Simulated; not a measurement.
# S2F2Er2, PBEsol +U: a self-consistent calculation at fixed positions

Program: an electronic-structure code (development build), plane waves with its own PAW datasets. The cell is a known structure type with other elements put in, at an estimated volume. It was generated, and needn't be a real material.

## Input

Lengths are in Å, energies in eV and positions fractional. Keys for the starting density, mixing and convergence are left out.

```yaml
crystal:
  lattice:
    - [3.759835, 0.0, 0.0]
    - [0.0, 3.759835, 0.0]
    - [0.0, 0.0, 6.748204]
  atoms:
    - { symbol: S, position: [0.25, 0.25, 0.6461] }
    - { symbol: S, position: [0.75, 0.75, 0.3539] }
    - { symbol: F, position: [0.75, 0.25, 0.0] }
    - { symbol: F, position: [0.25, 0.75, 0.0] }
    - { symbol: Er, position: [0.25, 0.25, 0.22887], spin: 3, spin_axis: [0.44721, 0.0, 0.89443] }
    - { symbol: Er, position: [0.75, 0.75, 0.77113], spin: 3, spin_axis: [0.44721, 0.0, -0.89443] }
kpoints:
  mp_grid: { grid: [5, 5, 3], shift: [0.5, 0.5, 0.0] }
magnetization:
  noncollinear: true
  spin_orbit: false
scf:
  occupations: { method: fermi_dirac }
hamiltonian:
  pseudopotentials: { kind: paw }
  xc: pbesol
  hubbard:
    projectors: all-electron-ortho-atomic
    sites: [{ species: Er, l: f, u: 7.18, j: 0.96 }]
basis:
  ecutwfc: 420
```

## Result

- Free energy: -27330.8783 eV per cell, -4555.1464 eV per atom (its zero depends on the PAW datasets)
- Energy extrapolated to zero smearing: -27330.8783 eV per cell
- Valence electrons: 70
- k-points at the start of the run: 22
- Spin: spinor wavefunctions
- Total spin moment of the cell: about (2.7, 0.0, 0.0) μB

Electrons near each atom are the smooth valence density's integral over a sphere (radii in Å: S 1.32, F 0.96, Er 1.40). The spheres may overlap, only waves up to 11 Å⁻¹ are summed, and the values aren't ionic charges. The spin moments are the program's own, under a smooth weight round each atom that overlaps its neighbours', so an atom can show some of a neighbour's spin and they needn't add up to the total.

| Atom | Electrons | Spin moment (x, y, z), μB |
|---|---|---|
| S 1 | 5.44 | 0.00, 0.00, 0.00 |
| S 2 | 5.44 | 0.00, 0.00, 0.00 |
| F 3 | 6.72 | 0.02, 0.00, 0.00 |
| F 4 | 6.72 | 0.02, 0.00, 0.00 |
| Er 5 | 19.75 | 1.33, 0.00, 2.59 |
| Er 6 | 19.75 | 1.33, 0.00, -2.59 |

Eigenvalues of the Hubbard occupation matrices (spin and orbital together):

- Er 5 4f: 0.01 0.01 0.01 1.00 1.00 1.00 1.00 1.00 1.00 1.00 1.00 1.00 1.00 1.00
- Er 6 4f: 0.01 0.01 0.01 1.00 1.00 1.00 1.00 1.00 1.00 1.00 1.00 1.00 1.00 1.00

Long-wave Fourier components of the smooth valence density, as its integral over the cell times exp(-iG·r), in electrons:

| h k l | d, Å | Re | Im |
|---|---|---|---|
| 0 0 1 | 6.748 | 12.2 | 0.00 |
| 0 0 2 | 3.374 | -19.9 | 0.00 |
| 0 1 1 | 3.284 | -25.1 | 0.00 |
| 0 1 -1 | 3.284 | 25.1 | 0.00 |
| 1 0 1 | 3.284 | -25.1 | 0.01 |
| 1 0 -1 | 3.284 | 25.1 | -0.01 |
| 1 1 0 | 2.659 | -20.3 | 0.02 |
| 1 -1 0 | 2.659 | 20.3 | -0.02 |
| 0 1 2 | 2.511 | -10.1 | 0.00 |
| 0 1 -2 | 2.511 | 10.1 | 0.00 |
| 1 0 2 | 2.511 | -10.1 | 0.00 |
| 1 0 -2 | 2.511 | 10.1 | 0.00 |
| 1 1 1 | 2.474 | 8.52 | 0.00 |
| 1 1 -1 | 2.474 | 8.52 | 0.00 |

This state isn't known to be the ground state. An open f shell has many self-consistent states, and a run often ends in a higher one.
